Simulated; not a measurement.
# Pb4Ni4F24, r2SCAN: a self-consistent calculation at fixed positions

Program: an electronic-structure code (development build), plane waves with its own PAW datasets. The cell is a slab in vacuum. It was generated, and needn't be a real material.

## Input

Lengths are in Å, energies in eV and positions fractional. Keys for the starting density, mixing and convergence are left out.

```yaml
crystal:
  lattice:
    - [5.188665, 0.0, 0.0]
    - [2.570902, 4.483899, 0.0]
    - [0.0, 0.0, 27.939286]
  atoms:
    - { symbol: Pb, position: [0.288945, 0.299489, 0.103521] }
    - { symbol: Pb, position: [0.971512, 0.950395, 0.269561] }
    - { symbol: Pb, position: [0.641708, 0.609874, 0.433028] }
    - { symbol: Pb, position: [0.314668, 0.268105, 0.599865] }
    - { symbol: Ni, position: [0.965294, 0.953496, 0.019512] }
    - { symbol: Ni, position: [0.626449, 0.62567, 0.185962] }
    - { symbol: Ni, position: [0.295362, 0.286744, 0.351608] }
    - { symbol: Ni, position: [0.972718, 0.950201, 0.516971] }
    - { symbol: F, position: [0.948345, 0.327404, 0.145285] }
    - { symbol: F, position: [0.631207, 0.978463, 0.312129] }
    - { symbol: F, position: [0.289647, 0.640798, 0.47727] }
    - { symbol: F, position: [0.958917, 0.304406, 0.64237] }
    - { symbol: F, position: [0.625989, 0.937648, 0.145703] }
    - { symbol: F, position: [0.284497, 0.606429, 0.31182] }
    - { symbol: F, position: [0.961307, 0.259926, 0.476314] }
    - { symbol: F, position: [0.624203, 0.932554, 0.643366] }
    - { symbol: F, position: [0.328715, 0.6087, 0.145364] }
    - { symbol: F, position: [0.004619, 0.260433, 0.310678] }
    - { symbol: F, position: [0.673052, 0.930966, 0.476989] }
    - { symbol: F, position: [0.336167, 0.594335, 0.642904] }
    - { symbol: F, position: [0.637285, 0.261506, 0.058616] }
    - { symbol: F, position: [0.321007, 0.920385, 0.226243] }
    - { symbol: F, position: [0.987813, 0.57465, 0.390069] }
    - { symbol: F, position: [0.659194, 0.245388, 0.557066] }
    - { symbol: F, position: [0.982068, 0.635058, 0.059395] }
    - { symbol: F, position: [0.646368, 0.303779, 0.225416] }
    - { symbol: F, position: [0.3155, 0.966863, 0.391025] }
    - { symbol: F, position: [0.996878, 0.62099, 0.556883] }
    - { symbol: F, position: [0.263667, 0.972739, 0.059739] }
    - { symbol: F, position: [0.932284, 0.637838, 0.225856] }
    - { symbol: F, position: [0.612475, 0.298667, 0.389844] }
    - { symbol: F, position: [0.27038, 0.961643, 0.55631] }
kpoints:
  mp_grid: { grid: [4, 4, 1], shift: [0.5, 0.0, 0.0] }
magnetization:
  spin_polarized: false
scf:
  occupations: { method: cold, width: 0.2988 }
  lower_state_search: "off"
hamiltonian:
  pseudopotentials: { kind: paw }
  xc: r2scan
basis:
  ecutwfc: 500
```

## Result

- Free energy: -90486.1663 eV per cell, -2827.6927 eV per atom (its zero depends on the PAW datasets)
- Energy extrapolated to zero smearing: -90486.1332 eV per cell
- Valence electrons: 296
- k-points at the start of the run: 8
- Spin: not polarised

Electrons near each atom are the smooth valence density's integral over a sphere (radii in Å: Pb 1.40, Ni 1.38, F 0.96). The spheres may overlap, only waves up to 11 Å⁻¹ are summed, and the values aren't ionic charges.

| Atom | Electrons |
|---|---|
| Pb 1 | 12.13 |
| Pb 2 | 12.13 |
| Pb 3 | 12.07 |
| Pb 4 | 12.04 |
| Ni 5 | 17.28 |
| Ni 6 | 17.86 |
| Ni 7 | 17.88 |
| Ni 8 | 17.84 |
| F 9 | 6.73 |
| F 10 | 6.72 |
| F 11 | 6.70 |
| F 12 | 6.58 |
| F 13 | 6.70 |
| F 14 | 6.73 |
| F 15 | 6.71 |
| F 16 | 6.61 |
| F 17 | 6.73 |
| F 18 | 6.74 |
| F 19 | 6.71 |
| F 20 | 6.59 |
| F 21 | 6.71 |
| F 22 | 6.72 |
| F 23 | 6.74 |
| F 24 | 6.71 |
| F 25 | 6.73 |
| F 26 | 6.71 |
| F 27 | 6.72 |
| F 28 | 6.70 |
| F 29 | 6.72 |
| F 30 | 6.72 |
| F 31 | 6.72 |
| F 32 | 6.72 |

Long-wave Fourier components of the smooth valence density, as its integral over the cell times exp(-iG·r), in electrons:

| h k l | d, Å | Re | Im |
|---|---|---|---|
| 0 0 1 | 27.939 | -60.3 | -108 |
| 0 0 2 | 13.970 | 30.6 | -50.0 |
| 0 0 3 | 9.313 | -0.42 | -0.36 |
| 0 0 4 | 6.985 | -11.4 | -25.7 |
| 0 0 5 | 5.588 | 13.2 | -9.57 |
| 0 0 6 | 4.657 | 22.6 | -19.6 |
| 1 0 0 | 4.501 | 13.4 | -7.02 |
| 0 1 0 | 4.484 | 12.6 | -4.97 |
| 1 1 0 | 4.481 | 5.75 | 12.2 |
| 1 0 1 | 4.444 | 5.22 | 13.1 |
| 1 0 -1 | 4.444 | -0.12 | 1.71 |
| 0 1 1 | 4.427 | 4.75 | 16.8 |
| 0 1 -1 | 4.427 | -2.31 | 0.28 |
| 1 1 1 | 4.424 | -0.77 | 1.13 |

This state isn't known to be the ground state.
